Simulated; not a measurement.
# Se2Nb2Cr2, a composed functional: a self-consistent calculation at fixed positions

Program: an electronic-structure code (development build), plane waves with its own PAW datasets. The cell is a known structure type with other elements put in, then strained and with its atoms displaced. It was generated, and needn't be a real material.

## Input

Lengths are in Å, energies in eV and positions fractional. Keys for the starting density, mixing and convergence are left out.

```yaml
crystal:
  lattice:
    - [3.422614, -0.021325, -0.043766]
    - [-0.021325, 3.183581, -0.013444]
    - [-0.106511, -0.032718, 8.472054]
  atoms:
    - { symbol: Se, position: [0.991339, 0.494452, 0.3483] }
    - { symbol: Se, position: [0.503029, 0.993513, 0.648351] }
    - { symbol: Nb, position: [0.994911, 0.514877, 0.673011], spin: 1.0 }
    - { symbol: Nb, position: [0.512596, 0.979504, 0.328323], spin: -1.0 }
    - { symbol: Cr, position: [0.002763, 0.500254, 0.093532], spin: 3.0 }
    - { symbol: Cr, position: [0.519199, 0.010097, 0.906665], spin: -3.0 }
kpoints:
  mp_grid: { grid: [5, 6, 2], shift: [0, 0, 0] }
magnetization:
  spin_polarized: true
scf:
  occupations: { method: cold, width: 0.0461 }
hamiltonian:
  pseudopotentials: { kind: paw }
  xc:
    exchange: pbe
    correlation: pbe
    exx: { coeff: 0.223, omega: 0.202 }
basis:
  ecutwfc: 420
```

## Result

- Free energy: -26797.8874 eV per cell, -4466.3146 eV per atom (its zero depends on the PAW datasets)
- Energy extrapolated to zero smearing: -26797.8876 eV per cell
- Valence electrons: 86
- k-points at the start of the run: 32
- Spin: collinear
- Total spin moment of the cell: about -0.1 μB

Electrons near each atom are the smooth valence density's integral over a sphere (radii in Å: Se 1.40, Nb 1.40, Cr 1.40). The spheres may overlap, only waves up to 11 Å⁻¹ are summed, and the values aren't ionic charges. The spin moments are the program's own, from other spheres that don't overlap.

| Atom | Electrons | Spin moment, μB |
|---|---|---|
| Se 1 | 16.28 | -0.01 |
| Se 2 | 16.25 | -0.01 |
| Nb 3 | 12.01 | 0.51 |
| Nb 4 | 12.04 | -0.54 |
| Cr 5 | 13.41 | 3.08 |
| Cr 6 | 13.38 | -3.11 |

Long-wave Fourier components of the smooth valence density, as its integral over the cell times exp(-iG·r), in electrons:

| h k l | d, Å | Re | Im |
|---|---|---|---|
| 0 0 1 | 8.470 | -6.79 | -0.15 |
| 0 0 2 | 4.235 | -9.63 | -0.10 |
| 1 0 0 | 3.422 | 0.07 | 2.82 |
| 1 0 -1 | 3.201 | 0.41 | 16.1 |
| 0 1 0 | 3.183 | -0.04 | 1.12 |
| 1 0 1 | 3.145 | 0.21 | -16.1 |
| 0 1 -1 | 2.988 | -0.11 | -17.3 |
| 0 1 1 | 2.972 | -0.35 | 14.8 |
| 0 0 3 | 2.823 | 29.0 | 0.47 |
| 1 0 -2 | 2.695 | 1.20 | 6.40 |
| 1 0 2 | 2.629 | -2.15 | -6.69 |
| 0 1 -2 | 2.555 | -0.54 | -7.05 |
| 0 1 2 | 2.534 | 1.54 | 5.12 |
| 1 -1 0 | 2.346 | -43.3 | 1.33 |

This state isn't known to be the ground state.
